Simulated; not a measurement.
# Br6Li2Zr, a composed functional: a self-consistent calculation at fixed positions

Program: an electronic-structure code (development build), plane waves with its own PAW datasets. The cell is a known structure type with other elements put in, at an estimated volume. It was generated, and needn't be a real material.

## Input

Lengths are in Å, energies in eV and positions fractional. Keys for the starting density, mixing and convergence are left out.

```yaml
crystal:
  lattice:
    - [6.577338, 0.0, 0.0]
    - [-3.288669, 5.696147, 0.0]
    - [0.0, 0.0, 6.154698]
  atoms:
    - { symbol: Br, position: [0.333, 0.0, 0.24] }
    - { symbol: Br, position: [0.0, 0.333, 0.24] }
    - { symbol: Br, position: [0.667, 0.667, 0.24] }
    - { symbol: Br, position: [0.0, 0.667, 0.76] }
    - { symbol: Br, position: [0.667, 0.0, 0.76] }
    - { symbol: Br, position: [0.333, 0.333, 0.76] }
    - { symbol: Li, position: [0.3333, 0.6667, 0.5] }
    - { symbol: Li, position: [0.6667, 0.3333, 0.5] }
    - { symbol: Zr, position: [0.0, 0.0, 0.0] }
kpoints:
  mp_grid: { grid: [3, 3, 3], shift: [0.0, 0.0, 0.0] }
magnetization:
  spin_polarized: false
scf:
  occupations: { method: cold, width: 0.1376 }
  lower_state_search: "off"
hamiltonian:
  pseudopotentials: { kind: paw }
  xc:
    exchange: { pbe: { weight: 1.0, kappa: 1.053, mu: 0.1324 } }
    correlation: pbesol
basis:
  ecutwfc: 420
```

## Result

- Free energy: -21012.2448 eV per cell, -2334.6939 eV per atom (its zero depends on the PAW datasets)
- Energy extrapolated to zero smearing: -21012.2448 eV per cell
- Valence electrons: 60
- k-points at the start of the run: 10
- Spin: not polarised

Electrons near each atom are the smooth valence density's integral over a sphere (radii in Å: Br 1.40, Li 1.40, Zr 1.40). The spheres may overlap, only waves up to 11 Å⁻¹ are summed, and the values aren't ionic charges.

| Atom | Electrons |
|---|---|
| Br 1 | 6.11 |
| Br 2 | 6.11 |
| Br 3 | 6.11 |
| Br 4 | 6.11 |
| Br 5 | 6.11 |
| Br 6 | 6.11 |
| Li 7 | 2.56 |
| Li 8 | 2.56 |
| Zr 9 | 9.86 |

Long-wave Fourier components of the smooth valence density, as its integral over the cell times exp(-iG·r), in electrons:

| h k l | d, Å | Re | Im |
|---|---|---|---|
| 0 0 1 | 6.155 | 6.90 | 0.00 |
| 0 1 0 | 5.696 | 6.99 | 0.00 |
| 1 0 0 | 5.696 | 6.99 | 0.00 |
| 1 -1 0 | 5.696 | 6.99 | 0.00 |
| 0 1 1 | 4.181 | 9.79 | 0.00 |
| 0 1 -1 | 4.181 | 9.79 | 0.00 |
| 1 0 1 | 4.181 | 9.79 | 0.00 |
| 1 0 -1 | 4.181 | 9.79 | 0.00 |
| 1 -1 1 | 4.181 | 9.79 | 0.00 |
| 1 -1 -1 | 4.181 | 9.79 | 0.00 |
| 1 1 0 | 3.289 | 0.13 | 0.00 |
| 1 -2 0 | 3.289 | 0.13 | 0.00 |
| 2 -1 0 | 3.289 | 0.13 | 0.00 |
| 0 0 2 | 3.077 | -8.22 | 0.00 |

This state isn't known to be the ground state.
